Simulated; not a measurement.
# O4Cl2Cd2Bi2, a composed functional: a self-consistent calculation at fixed positions

Program: an electronic-structure code (development build), plane waves with its own PAW datasets. The cell is strained, with displaced atoms. It was generated, and needn't be a real material.

## Input

Lengths are in Å, energies in eV and positions fractional. Keys for the starting density, mixing and convergence are left out.

```yaml
crystal:
  lattice:
    - [7.748511, 0.012471, 0.01004]
    - [0.006804, 4.234004, -0.003654]
    - [-1.228855, -0.00723, 6.073212]
  atoms:
    - { symbol: O, position: [0.861314, 0.2504, 0.501062] }
    - { symbol: O, position: [0.130056, 0.761535, 0.494263] }
    - { symbol: O, position: [0.42066, 0.293077, 0.570446] }
    - { symbol: O, position: [0.607376, 0.735768, 0.440473] }
    - { symbol: Cl, position: [0.822346, 0.727754, 0.03162] }
    - { symbol: Cl, position: [0.147421, 0.27706, 0.939147] }
    - { symbol: Cd, position: [0.908308, 0.701867, 0.661431] }
    - { symbol: Cd, position: [0.074858, 0.270062, 0.319736] }
    - { symbol: Bi, position: [0.595758, 0.220139, 0.304996] }
    - { symbol: Bi, position: [0.401938, 0.757546, 0.690196] }
kpoints:
  mp_grid: { grid: [3, 4, 3], shift: [0.5, 0.5, 0.5] }
magnetization:
  spin_polarized: false
scf:
  occupations: { method: fermi_dirac, width: 0.0166 }
  lower_state_search: "off"
hamiltonian:
  pseudopotentials: { kind: paw }
  xc:
    exchange: { pbe: { weight: 1.0, kappa: 0.909, mu: 0.2345 } }
    correlation: pbe
basis:
  ecutwfc: 420
```

## Result

- Free energy: -45833.8450 eV per cell, -4583.3845 eV per atom (its zero depends on the PAW datasets)
- Energy extrapolated to zero smearing: -45833.8450 eV per cell
- Valence electrons: 108
- k-points at the start of the run: 18
- Spin: not polarised

Electrons near each atom are the smooth valence density's integral over a sphere (radii in Å: O 0.95, Cl 1.28, Cd 1.40, Bi 1.40). The spheres may overlap, only waves up to 11 Å⁻¹ are summed, and the values aren't ionic charges.

| Atom | Electrons |
|---|---|
| O 1 | 5.64 |
| O 2 | 5.60 |
| O 3 | 5.64 |
| O 4 | 5.62 |
| Cl 5 | 6.22 |
| Cl 6 | 6.21 |
| Cd 7 | 18.70 |
| Cd 8 | 18.61 |
| Bi 9 | 12.70 |
| Bi 10 | 12.69 |

Long-wave Fourier components of the smooth valence density, as its integral over the cell times exp(-iG·r), in electrons:

| h k l | d, Å | Re | Im |
|---|---|---|---|
| 1 0 0 | 7.597 | 15.2 | 3.25 |
| 0 0 1 | 6.075 | -36.0 | 0.13 |
| 1 0 -1 | 5.279 | -3.08 | -0.37 |
| 1 0 1 | 4.345 | 0.51 | -2.86 |
| 0 1 0 | 4.234 | -7.40 | -0.24 |
| 2 0 0 | 3.798 | 20.4 | 0.14 |
| 1 1 0 | 3.703 | -15.7 | -2.18 |
| 1 -1 0 | 3.694 | 3.25 | 0.71 |
| 2 0 -1 | 3.550 | 24.8 | 0.17 |
| 0 1 -1 | 3.476 | 37.7 | 2.17 |
| 0 1 1 | 3.471 | -32.9 | -5.27 |
| 1 1 -1 | 3.308 | 1.96 | 0.51 |
| 1 -1 -1 | 3.297 | -6.40 | 1.57 |
| 0 0 2 | 3.037 | -5.45 | -1.17 |

This state isn't known to be the ground state.
